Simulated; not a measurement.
# TbB2Co3, PBE: a self-consistent calculation at fixed positions

Program: an electronic-structure code (development build), plane waves with its own PAW datasets. The cell matches entry 1510624 of the Crystallography Open Database, at 1.035 times its volume per atom.

## Input

Lengths are in Å, energies in eV and positions fractional. Keys for the starting density, mixing and convergence are left out.

```yaml
crystal:
  lattice:
    - [5.10665627, 0.0, 0.0]
    - [-2.55332814, 4.42249786, 0.0]
    - [0.0, 0.0, 3.04497531]
  atoms:
    - { symbol: Tb, position: [0.0, 0.0, 0.0] }
    - { symbol: B, position: [0.3333, 0.6667, 0.0] }
    - { symbol: B, position: [0.6666, 0.3333, 0.0] }
    - { symbol: Co, position: [0.5, 0.0, 0.5] }
    - { symbol: Co, position: [0.5, 0.5, 0.5] }
    - { symbol: Co, position: [0.0, 0.5, 0.5] }
kpoints:
  mp_grid: { grid: [4, 4, 6], shift: [0.0, 0.0, 0.0] }
magnetization:
  spin_polarized: true
scf:
  occupations: { method: fermi_dirac }
hamiltonian:
  pseudopotentials: { kind: paw }
  xc: pbe
basis:
  ecutwfc: 420
```

## Result

- Free energy: -25636.9823 eV per cell, -4272.8304 eV per atom (its zero depends on the PAW datasets)
- Energy extrapolated to zero smearing: -25636.8780 eV per cell
- Valence electrons: 76
- k-points at the start of the run: 28
- Spin: collinear
- Total spin moment of the cell: about 6.3 μB

Electrons near each atom are the smooth valence density's integral over a sphere (radii in Å: Tb 1.40, B 1.15, Co 1.39). The spheres may overlap, only waves up to 11 Å⁻¹ are summed, and the values aren't ionic charges. The spin moments are the program's own, from other spheres that don't overlap.

| Atom | Electrons | Spin moment, μB |
|---|---|---|
| Tb 1 | 16.82 | 5.96 |
| B 2 | 2.87 | -0.01 |
| B 3 | 2.87 | -0.01 |
| Co 4 | 17.19 | 0.12 |
| Co 5 | 17.19 | 0.12 |
| Co 6 | 17.19 | 0.12 |

Long-wave Fourier components of the smooth valence density, as its integral over the cell times exp(-iG·r), in electrons:

| h k l | d, Å | Re | Im |
|---|---|---|---|
| 0 1 0 | 4.423 | -2.13 | 0.00 |
| 1 0 0 | 4.423 | -2.13 | 0.00 |
| 1 -1 0 | 4.423 | -2.13 | 0.00 |
| 0 0 1 | 3.045 | -23.7 | 0.00 |
| 1 1 0 | 2.553 | 0.40 | 0.00 |
| 1 -2 0 | 2.553 | 0.40 | 0.00 |
| 2 -1 0 | 2.553 | 0.40 | 0.00 |
| 0 1 1 | 2.508 | 20.2 | 0.00 |
| 0 1 -1 | 2.508 | 20.2 | 0.00 |
| 1 0 1 | 2.508 | 20.2 | 0.00 |
| 1 0 -1 | 2.508 | 20.2 | 0.00 |
| 1 -1 1 | 2.508 | 20.2 | 0.00 |
| 1 -1 -1 | 2.508 | 20.2 | 0.00 |
| 0 2 0 | 2.211 | 38.9 | 0.00 |

This state isn't known to be the ground state. An open f shell has many self-consistent states, and a run often ends in a higher one.
